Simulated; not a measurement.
# Au8Cu24, PBE: a self-consistent calculation at fixed positions

Program: an electronic-structure code (development build), plane waves with its own PAW datasets. The cell is a crystal's, with a point defect. It was generated, and needn't be a real material.

## Input

Lengths are in Å, energies in eV and positions fractional. Keys for the starting density, mixing and convergence are left out.

```yaml
crystal:
  lattice:
    - [7.615402, 3.882339, -0.004926]
    - [0.057541, 7.64467, 3.710456]
    - [0.019163, -0.048178, 7.51727]
  atoms:
    - { symbol: Au, position: [0.980762, 0.009362, 0.013908] }
    - { symbol: Au, position: [0.004475, 0.981124, 0.507407] }
    - { symbol: Au, position: [0.987412, 0.513314, 0.234378] }
    - { symbol: Cu, position: [0.998127, 0.497715, 0.743067] }
    - { symbol: Au, position: [0.519075, 0.235296, 0.38583] }
    - { symbol: Au, position: [0.514543, 0.250167, 0.857975] }
    - { symbol: Au, position: [0.486944, 0.769395, 0.116683] }
    - { symbol: Au, position: [0.474597, 0.754682, 0.631723] }
    - { symbol: Au, position: [0.992329, 0.253377, 0.126512] }
    - { symbol: Cu, position: [0.989434, 0.258555, 0.61753] }
    - { symbol: Cu, position: [0.016163, 0.733869, 0.375599] }
    - { symbol: Cu, position: [0.989294, 0.774768, 0.886305] }
    - { symbol: Cu, position: [0.482965, 0.983295, 0.271654] }
    - { symbol: Cu, position: [0.498177, 0.995669, 0.742768] }
    - { symbol: Cu, position: [0.492657, 0.492338, 0.006687] }
    - { symbol: Cu, position: [0.502489, 0.503928, 0.498951] }
    - { symbol: Cu, position: [0.239, 0.390644, 0.067801] }
    - { symbol: Cu, position: [0.260653, 0.343737, 0.579421] }
    - { symbol: Cu, position: [0.228775, 0.891751, 0.329198] }
    - { symbol: Cu, position: [0.279367, 0.866711, 0.833669] }
    - { symbol: Cu, position: [0.728779, 0.147468, 0.174202] }
    - { symbol: Cu, position: [0.756625, 0.11817, 0.684851] }
    - { symbol: Cu, position: [0.74937, 0.653519, 0.410826] }
    - { symbol: Cu, position: [0.741343, 0.628894, 0.956505] }
    - { symbol: Cu, position: [0.266277, 0.120263, 0.444172] }
    - { symbol: Cu, position: [0.235088, 0.144454, 0.926435] }
    - { symbol: Cu, position: [0.245291, 0.6347, 0.194897] }
    - { symbol: Cu, position: [0.236689, 0.649714, 0.66762] }
    - { symbol: Cu, position: [0.752215, 0.376849, 0.29865] }
    - { symbol: Cu, position: [0.760116, 0.365972, 0.829789] }
    - { symbol: Cu, position: [0.777062, 0.844726, 0.093704] }
    - { symbol: Cu, position: [0.736822, 0.887797, 0.556718] }
kpoints:
  mp_grid: { grid: [3, 3, 3], shift: [0.5, 0.5, 0.0] }
magnetization:
  spin_polarized: false
scf:
  occupations: { method: fermi_dirac }
  lower_state_search: "off"
hamiltonian:
  pseudopotentials: { kind: paw }
  xc: pbe
basis:
  ecutwfc: 420
```

## Result

- Free energy: -264196.4037 eV per cell, -8256.1376 eV per atom (its zero depends on the PAW datasets)
- Energy extrapolated to zero smearing: -264196.2960 eV per cell
- Valence electrons: 608
- k-points at the start of the run: 14
- Spin: not polarised

Electrons near each atom are the smooth valence density's integral over a sphere (radii in Å: Au 1.40, Cu 1.40). The spheres may overlap, only waves up to 11 Å⁻¹ are summed, and the values aren't ionic charges.

| Atom | Electrons |
|---|---|
| Au 1 | 18.14 |
| Au 2 | 18.07 |
| Au 3 | 18.20 |
| Cu 4 | 18.46 |
| Au 5 | 18.10 |
| Au 6 | 17.97 |
| Au 7 | 18.05 |
| Au 8 | 18.09 |
| Au 9 | 18.21 |
| Cu 10 | 18.50 |
| Cu 11 | 18.72 |
| Cu 12 | 18.65 |
| Cu 13 | 18.62 |
| Cu 14 | 18.77 |
| Cu 15 | 18.65 |
| Cu 16 | 18.53 |
| Cu 17 | 18.50 |
| Cu 18 | 18.57 |
| Cu 19 | 18.89 |
| Cu 20 | 18.79 |
| Cu 21 | 18.79 |
| Cu 22 | 18.71 |
| Cu 23 | 18.62 |
| Cu 24 | 18.67 |
| Cu 25 | 18.74 |
| Cu 26 | 18.59 |
| Cu 27 | 18.60 |
| Cu 28 | 18.70 |
| Cu 29 | 18.70 |
| Cu 30 | 18.69 |
| Cu 31 | 18.86 |
| Cu 32 | 18.61 |

Long-wave Fourier components of the smooth valence density, as its integral over the cell times exp(-iG·r), in electrons:

| h k l | d, Å | Re | Im |
|---|---|---|---|
| 1 0 0 | 7.591 | 1.48 | 1.64 |
| 1 1 0 | 6.879 | 0.54 | -1.84 |
| 0 1 0 | 6.810 | 6.96 | 6.19 |
| 0 0 1 | 6.619 | -1.94 | -6.08 |
| 0 1 1 | 6.543 | -1.59 | 5.25 |
| 1 0 -1 | 5.637 | -0.44 | 15.7 |
| 1 1 1 | 5.622 | 7.24 | -4.12 |
| 1 0 1 | 4.523 | 15.5 | 5.88 |
| 1 -1 -1 | 4.482 | 20.8 | 7.41 |
| 2 1 0 | 4.248 | -9.99 | 10.6 |
| 1 1 -1 | 4.216 | 4.60 | -5.91 |
| 1 -1 0 | 4.199 | -15.3 | -7.74 |
| 1 2 1 | 4.170 | -12.4 | -7.82 |
| 0 1 -1 | 3.910 | -27.5 | -6.35 |

This state isn't known to be the ground state.
